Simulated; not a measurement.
# I2O4Sr2Bi2, PBE with spin-orbit coupling: a self-consistent calculation at fixed positions

Program: an electronic-structure code (development build), plane waves with its own PAW datasets. The cell is strained, with displaced atoms. It was generated, and needn't be a real material.

## Input

Lengths are in Å, energies in eV and positions fractional. Keys for the starting density, mixing and convergence are left out.

```yaml
crystal:
  lattice:
    - [5.980909, 0.055552, -0.073151]
    - [2.926437, -6.684918, -0.070744]
    - [0.071456, -0.028963, -5.829101]
  atoms:
    - { symbol: I, position: [0.759987, 0.52333, 0.781407] }
    - { symbol: I, position: [0.248916, 0.489885, 0.249308] }
    - { symbol: O, position: [0.210403, 0.003561, 0.013382] }
    - { symbol: O, position: [0.737346, 0.971842, 0.516309] }
    - { symbol: O, position: [0.750289, 0.99725, 0.982761] }
    - { symbol: O, position: [0.220363, 0.992069, 0.466206] }
    - { symbol: Sr, position: [0.373819, 0.183525, 0.769328] }
    - { symbol: Sr, position: [0.582604, 0.796413, 0.271802] }
    - { symbol: Bi, position: [0.080503, 0.85255, 0.760135] }
    - { symbol: Bi, position: [0.932485, 0.139427, 0.277143] }
kpoints:
  mp_grid: { grid: [3, 3, 3], shift: [0.5, 0.5, 0.5] }
magnetization:
  noncollinear: true
  spin_orbit: true
scf:
  occupations: { method: fermi_dirac }
hamiltonian:
  pseudopotentials: { kind: paw_fr }
  xc: pbe
basis:
  ecutwfc: 420
```

## Result

- Free energy: -49274.5496 eV per cell, -4927.4550 eV per atom (its zero depends on the PAW datasets)
- Energy extrapolated to zero smearing: -49274.5496 eV per cell
- Valence electrons: 108
- k-points at the start of the run: 14
- Spin: spinor wavefunctions, with every site's spin moment under 0.01 μB

Electrons near each atom are the smooth valence density's integral over a sphere (radii in Å: I 1.40, O 0.95, Sr 1.40, Bi 1.40). The spheres may overlap, only waves up to 11 Å⁻¹ are summed, and the values aren't ionic charges.

| Atom | Electrons |
|---|---|
| I 1 | 15.14 |
| I 2 | 15.14 |
| O 3 | 5.69 |
| O 4 | 5.58 |
| O 5 | 5.58 |
| O 6 | 5.74 |
| Sr 7 | 8.07 |
| Sr 8 | 8.10 |
| Bi 9 | 12.76 |
| Bi 10 | 12.90 |

Long-wave Fourier components of the smooth valence density, as its integral over the cell times exp(-iG·r), in electrons:

| h k l | d, Å | Re | Im |
|---|---|---|---|
| 0 1 0 | 6.712 | 14.4 | 3.30 |
| 0 0 1 | 5.828 | 1.66 | -0.62 |
| 1 0 0 | 5.500 | 12.4 | -2.09 |
| 1 1 0 | 5.423 | 6.07 | -2.31 |
| 0 1 1 | 4.423 | -10.2 | -0.20 |
| 0 1 -1 | 4.378 | 4.06 | -0.90 |
| 1 0 1 | 4.037 | -10.9 | 1.53 |
| 1 1 1 | 4.024 | 6.80 | -3.73 |
| 1 0 -1 | 3.964 | 11.1 | -0.68 |
| 1 1 -1 | 3.918 | -7.35 | 2.71 |
| 1 -1 0 | 3.615 | 11.1 | 0.31 |
| 1 2 0 | 3.550 | 11.9 | -0.10 |
| 0 2 0 | 3.356 | 28.5 | -0.90 |
| 1 -1 1 | 3.081 | 43.2 | -5.14 |

This state isn't known to be the ground state.
